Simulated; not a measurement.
# CuFeOs2, PBEsol: a self-consistent calculation at fixed positions

Program: an electronic-structure code (development build), plane waves with its own PAW datasets. The cell is a known structure type with other elements put in, at an estimated volume. It was generated, and needn't be a real material.

## Input

Lengths are in Å, energies in eV and positions fractional. Keys for the starting density, mixing and convergence are left out.

```yaml
crystal:
  lattice:
    - [0.844398, -3.215211, 0.0]
    - [0.0, 1.718483, -2.845602]
    - [5.699109, 3.215211, 0.0]
  atoms:
    - { symbol: Cu, position: [0.0, 0.0, 0.0] }
    - { symbol: Fe, position: [0.5, 0.5, 0.5] }
    - { symbol: Os, position: [0.1111, 0.8889, 0.3333] }
    - { symbol: Os, position: [0.8889, 0.1111, 0.6667] }
kpoints:
  mp_grid: { grid: [6, 6, 3], shift: [0.0, 0.0, 0.0] }
magnetization:
  spin_polarized: false
scf:
  occupations: { method: fermi_dirac }
  lower_state_search: "off"
hamiltonian:
  pseudopotentials: { kind: paw }
  xc: pbesol
basis:
  ecutwfc: 420
```

## Result

- Free energy: -33530.5909 eV per cell, -8382.6477 eV per atom (its zero depends on the PAW datasets)
- Energy extrapolated to zero smearing: -33530.5066 eV per cell
- Valence electrons: 67
- k-points at the start of the run: 34
- Spin: not polarised

Electrons near each atom are the smooth valence density's integral over a sphere (radii in Å: Cu 1.40, Fe 1.40, Os 1.40). The spheres may overlap, only waves up to 11 Å⁻¹ are summed, and the values aren't ionic charges.

| Atom | Electrons |
|---|---|
| Cu 1 | 19.46 |
| Fe 2 | 18.28 |
| Os 3 | 15.54 |
| Os 4 | 15.54 |

Long-wave Fourier components of the smooth valence density, as its integral over the cell times exp(-iG·r), in electrons:

| h k l | d, Å | Re | Im |
|---|---|---|---|
| 0 0 1 | 6.256 | -10.8 | 0.00 |
| 0 0 2 | 3.128 | 17.2 | 0.00 |
| 0 1 0 | 2.846 | 16.2 | 0.00 |
| 1 0 0 | 2.846 | 16.2 | 0.00 |
| 1 -1 -1 | 2.846 | 16.1 | 0.00 |
| 0 1 1 | 2.752 | 27.7 | 0.00 |
| 1 0 -1 | 2.752 | 27.7 | 0.00 |
| 1 -1 0 | 2.752 | 27.7 | 0.00 |
| 0 1 -1 | 2.454 | 9.58 | 0.00 |
| 1 -1 -2 | 2.454 | 9.58 | 0.00 |
| 1 0 1 | 2.454 | 9.58 | 0.00 |
| 0 1 2 | 2.284 | -9.04 | 0.00 |
| 1 0 -2 | 2.284 | -9.04 | 0.00 |
| 1 -1 1 | 2.284 | -9.03 | 0.00 |

This state isn't known to be the ground state.
